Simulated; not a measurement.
# PSc, PBE: a self-consistent calculation at fixed positions

Program: an electronic-structure code (development build), plane waves with its own PAW datasets. The cell is strained, with displaced atoms. It was generated, and needn't be a real material.

## Input

Lengths are in Å, energies in eV and positions fractional. Keys for the starting density, mixing and convergence are left out.

```yaml
crystal:
  lattice:
    - [0.028411, 2.630027, 2.547704]
    - [2.549563, 0.019368, 2.556747]
    - [2.598678, 2.688185, -0.029747]
  atoms:
    - { symbol: P, position: [0.512278, 0.496253, 0.508833] }
    - { symbol: Sc, position: [0.977643, 0.012887, 0.00596] }
kpoints:
  mp_grid: { grid: [6, 6, 6], shift: [0.5, 0.5, 0.5] }
magnetization:
  spin_polarized: false
scf:
  occupations: { method: fermi_dirac }
  lower_state_search: "off"
hamiltonian:
  pseudopotentials: { kind: paw }
  xc: pbe
basis:
  ecutwfc: 420
```

## Result

- Free energy: -2894.3959 eV per cell, -1447.1980 eV per atom (its zero depends on the PAW datasets)
- Energy extrapolated to zero smearing: -2894.3900 eV per cell
- Valence electrons: 16
- k-points at the start of the run: 108
- Spin: not polarised

Electrons near each atom are the smooth valence density's integral over a sphere (radii in Å: P 1.39, Sc 1.40). The spheres may overlap, only waves up to 11 Å⁻¹ are summed, and the values aren't ionic charges.

| Atom | Electrons |
|---|---|
| P 1 | 4.79 |
| Sc 2 | 9.77 |

Long-wave Fourier components of the smooth valence density, as the integral over the cell of the density times exp(-iG·r), in electrons:

| h k l | d, Å | Re | Im |
|---|---|---|---|
| 0 0 1 | 3.044 | 4.48 | -0.13 |
| 1 1 1 | 2.998 | 4.48 | 0.35 |
| 0 1 0 | 2.969 | 4.44 | -0.56 |
| 1 0 0 | 2.956 | 4.40 | 1.03 |
| 1 0 1 | 2.648 | 6.96 | 0.39 |
| 1 1 0 | 2.567 | 6.65 | 0.25 |
| 0 1 1 | 2.559 | 6.59 | -0.67 |
| 1 1 2 | 1.868 | 3.80 | -0.08 |
| 0 1 -1 | 1.857 | 3.76 | -0.15 |
| 2 1 1 | 1.830 | 3.61 | 0.55 |
| 1 0 -1 | 1.819 | 3.52 | 0.61 |
| 1 -1 0 | 1.814 | 3.50 | 0.76 |
| 1 2 1 | 1.805 | 3.52 | -0.21 |
| 1 0 2 | 1.609 | 2.98 | 0.15 |

This state isn't known to be the ground state.
